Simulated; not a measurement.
# Bi4O12, LDA: a self-consistent calculation at fixed positions

Program: an electronic-structure code (development build), plane waves with its own PAW datasets. The cell is disordered. It was generated, and needn't be a real material.

## Input

Lengths are in Å, energies in eV and positions fractional. Keys for the starting density, mixing and convergence are left out.

```yaml
crystal:
  lattice:
    - [7.227699, -0.339128, -0.805779]
    - [-0.344849, 6.114096, 0.893136]
    - [-1.545866, -0.34559, 7.724138]
  atoms:
    - { symbol: Bi, position: [0.411882, 0.519619, 0.173679] }
    - { symbol: Bi, position: [0.702788, 0.039415, 0.651634] }
    - { symbol: Bi, position: [0.677265, 0.054396, 0.181144] }
    - { symbol: Bi, position: [0.482837, 0.496143, 0.741078] }
    - { symbol: O, position: [0.039246, 0.890703, 0.521326] }
    - { symbol: O, position: [0.278933, 0.21587, 0.442468] }
    - { symbol: O, position: [0.935851, 0.71542, 0.913606] }
    - { symbol: O, position: [0.876102, 0.337232, 0.945814] }
    - { symbol: O, position: [0.093306, 0.316522, 0.778197] }
    - { symbol: O, position: [0.884544, 0.517888, 0.213042] }
    - { symbol: O, position: [0.310356, 0.023306, 0.756492] }
    - { symbol: O, position: [0.980832, 0.282665, 0.470564] }
    - { symbol: O, position: [0.840558, 0.528531, 0.621953] }
    - { symbol: O, position: [0.252856, 0.08995, 0.020939] }
    - { symbol: O, position: [0.21558, 0.684796, 0.406653] }
    - { symbol: O, position: [0.087054, 0.986659, 0.229721] }
kpoints:
  mp_grid: { grid: [3, 3, 3], shift: [0.5, 0.5, 0.0] }
magnetization:
  spin_polarized: false
scf:
  occupations: { method: methfessel_paxton, width: 0.1704 }
  lower_state_search: "off"
hamiltonian:
  pseudopotentials: { kind: paw }
  xc: lda
basis:
  ecutwfc: 420
```

## Result

- Free energy: -54945.1208 eV per cell, -3434.0700 eV per atom (its zero depends on the PAW datasets)
- Energy extrapolated to zero smearing: -54945.1174 eV per cell
- Valence electrons: 132
- k-points at the start of the run: 14
- Spin: not polarised

Electrons near each atom are the smooth valence density's integral over a sphere (radii in Å: Bi 1.40, O 0.95). The spheres may overlap, only waves up to 11 Å⁻¹ are summed, and the values aren't ionic charges.

| Atom | Electrons |
|---|---|
| Bi 1 | 12.40 |
| Bi 2 | 12.35 |
| Bi 3 | 12.40 |
| Bi 4 | 12.37 |
| O 5 | 5.05 |
| O 6 | 5.11 |
| O 7 | 5.09 |
| O 8 | 5.12 |
| O 9 | 5.07 |
| O 10 | 5.07 |
| O 11 | 5.11 |
| O 12 | 5.06 |
| O 13 | 5.11 |
| O 14 | 5.11 |
| O 15 | 5.10 |
| O 16 | 5.04 |

Long-wave Fourier components of the smooth valence density, as its integral over the cell times exp(-iG·r), in electrons:

| h k l | d, Å | Re | Im |
|---|---|---|---|
| 0 0 1 | 7.496 | -3.07 | 2.95 |
| 1 0 0 | 6.915 | 2.56 | 1.36 |
| 0 1 0 | 6.127 | -0.51 | -14.3 |
| 1 0 -1 | 6.037 | -0.86 | 3.42 |
| 0 1 1 | 4.936 | -0.55 | -4.00 |
| 1 -1 0 | 4.803 | 4.01 | 4.06 |
| 1 -1 -1 | 4.638 | -2.36 | -7.11 |
| 0 1 -1 | 4.573 | -8.42 | 2.26 |
| 1 0 1 | 4.473 | -11.5 | 0.42 |
| 1 1 0 | 4.396 | 6.69 | 5.21 |
| 1 1 -1 | 4.027 | -9.25 | 3.95 |
| 1 0 -2 | 3.792 | 2.96 | -21.6 |
| 0 0 2 | 3.748 | -16.8 | -16.8 |
| 1 -1 1 | 3.632 | 4.78 | -0.39 |

This state isn't known to be the ground state.
